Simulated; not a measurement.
# Si2Ir2Nd, r2SCAN: a self-consistent calculation at fixed positions

Program: an electronic-structure code (development build), plane waves with its own PAW datasets. The cell matches entry 1539467 of the Crystallography Open Database, at 1.035 times its volume per atom.

## Input

Lengths are in Å, energies in eV and positions fractional. Keys for the starting density, mixing and convergence are left out.

```yaml
crystal:
  lattice:
    - [0.0, 4.12544, 0.0]
    - [4.12544, 0.0, 0.0]
    - [2.06272, 2.06272, -5.10723]
  atoms:
    - { symbol: Si, position: [0.375, 0.375, 0.25] }
    - { symbol: Si, position: [0.625, 0.625, 0.75] }
    - { symbol: Ir, position: [0.75, 0.25, 0.5] }
    - { symbol: Ir, position: [0.25, 0.75, 0.5] }
    - { symbol: Nd, position: [0.0, 0.0, 0.0] }
kpoints:
  mp_grid: { grid: [5, 5, 4], shift: [0.5, 0.5, 0.0] }
magnetization:
  spin_polarized: false
scf:
  occupations: { method: fermi_dirac, width: 0.0107 }
  lower_state_search: standard
hamiltonian:
  pseudopotentials: { kind: paw }
  xc: r2scan
basis:
  ecutwfc: 500
```

## Result

- Free energy: -32523.6043 eV per cell, -6504.7209 eV per atom (its zero depends on the PAW datasets)
- Energy extrapolated to zero smearing: -32523.5998 eV per cell
- Valence electrons: 56
- k-points at the start of the run: 33
- Spin: not polarised

Electrons near each atom are the smooth valence density's integral over a sphere (radii in Å: Si 1.40, Ir 1.40, Nd 1.40). The spheres may overlap, only waves up to 11 Å⁻¹ are summed, and the values aren't ionic charges.

| Atom | Electrons |
|---|---|
| Si 1 | 3.90 |
| Si 2 | 3.90 |
| Ir 3 | 16.22 |
| Ir 4 | 16.22 |
| Nd 5 | 11.52 |

Long-wave Fourier components of the smooth valence density, as its integral over the cell times exp(-iG·r), in electrons:

| h k l | d, Å | Re | Im |
|---|---|---|---|
| 0 0 1 | 5.107 | -17.6 | 0.00 |
| 0 1 0 | 3.825 | 5.88 | 0.00 |
| 0 1 1 | 3.825 | 5.88 | 0.00 |
| 1 0 0 | 3.825 | 5.88 | 0.00 |
| 1 0 1 | 3.825 | 5.88 | 0.00 |
| 1 1 1 | 2.917 | -11.2 | 0.00 |
| 1 -1 0 | 2.917 | -11.2 | 0.00 |
| 0 1 2 | 2.626 | 6.34 | 0.00 |
| 0 1 -1 | 2.626 | 6.34 | 0.00 |
| 1 0 2 | 2.626 | 6.34 | 0.00 |
| 1 0 -1 | 2.626 | 6.34 | 0.00 |
| 0 0 2 | 2.554 | 20.3 | 0.00 |
| 1 1 0 | 2.533 | 21.5 | 0.00 |
| 1 1 2 | 2.533 | 21.5 | 0.00 |

This state isn't known to be the ground state.
